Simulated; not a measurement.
# Pd3Lu, a composed functional: a self-consistent calculation at fixed positions

Program: an electronic-structure code (development build), plane waves with its own PAW datasets. The cell is a known structure type with other elements put in, then strained and with its atoms displaced. It was generated, and needn't be a real material.

## Input

Lengths are in Å, energies in eV and positions fractional. Keys for the starting density, mixing and convergence are left out.

```yaml
crystal:
  lattice:
    - [4.069378, -0.016206, 0.019879]
    - [-0.016206, 4.08595, -0.043816]
    - [0.019879, -0.043816, 4.052275]
  atoms:
    - { symbol: Pd, position: [0.990557, 0.503448, 0.527149] }
    - { symbol: Pd, position: [0.494779, 0.971241, 0.511985] }
    - { symbol: Pd, position: [0.496416, 0.488249, 0.988767] }
    - { symbol: Lu, position: [0.010722, 0.019261, 0.9938] }
kpoints:
  mp_grid: { grid: [3, 3, 3], shift: [0, 0, 0] }
magnetization:
  spin_polarized: false
scf:
  occupations: { method: fermi_dirac }
hamiltonian:
  pseudopotentials: { kind: paw }
  xc: { exchange: pbesol, correlation: pbesol, exx: { coeff: 0.108 } }
basis:
  ecutwfc: 420
```

## Result

The hybrid ran on the mesh above. Its free energy and density were then corrected to a 5×5×5 mesh, by adding the change that a PBEsol run showed between the two meshes.

- Free energy: -35375.0616 eV per cell, -8843.7654 eV per atom (its zero depends on the PAW datasets)
- Valence electrons: 79
- k-points at the start of the run: 14
- Spin: not polarised

Electrons near each atom are the smooth valence density's integral over a sphere (radii in Å: Pd 1.40, Lu 1.40). The spheres may overlap, only waves up to 11 Å⁻¹ are summed, and the values aren't ionic charges.

| Atom | Electrons |
|---|---|
| Pd 1 | 17.39 |
| Pd 2 | 17.38 |
| Pd 3 | 17.39 |
| Lu 4 | 23.04 |

Long-wave Fourier components of the smooth valence density, as its integral over the cell times exp(-iG·r), in electrons:

| h k l | d, Å | Re | Im |
|---|---|---|---|
| 0 1 0 | 4.085 | 5.45 | -0.63 |
| 1 0 0 | 4.069 | 5.72 | -1.30 |
| 0 0 1 | 4.051 | 5.96 | 5.24 |
| 0 1 -1 | 2.908 | 5.52 | -3.93 |
| 1 -1 0 | 2.894 | 5.61 | 1.06 |
| 1 0 1 | 2.885 | 5.59 | -0.74 |
| 1 1 0 | 2.872 | 5.40 | -4.86 |
| 1 0 -1 | 2.857 | 5.63 | -2.60 |
| 0 1 1 | 2.846 | 5.39 | -6.27 |
| 1 -1 1 | 2.380 | 42.2 | -1.37 |
| 1 1 -1 | 2.352 | 41.1 | 1.49 |
| 1 1 1 | 2.334 | 41.3 | -0.60 |
| 1 -1 -1 | 2.331 | 41.3 | 0.72 |
| 0 2 0 | 2.043 | 34.8 | 0.44 |

This state isn't known to be the ground state.
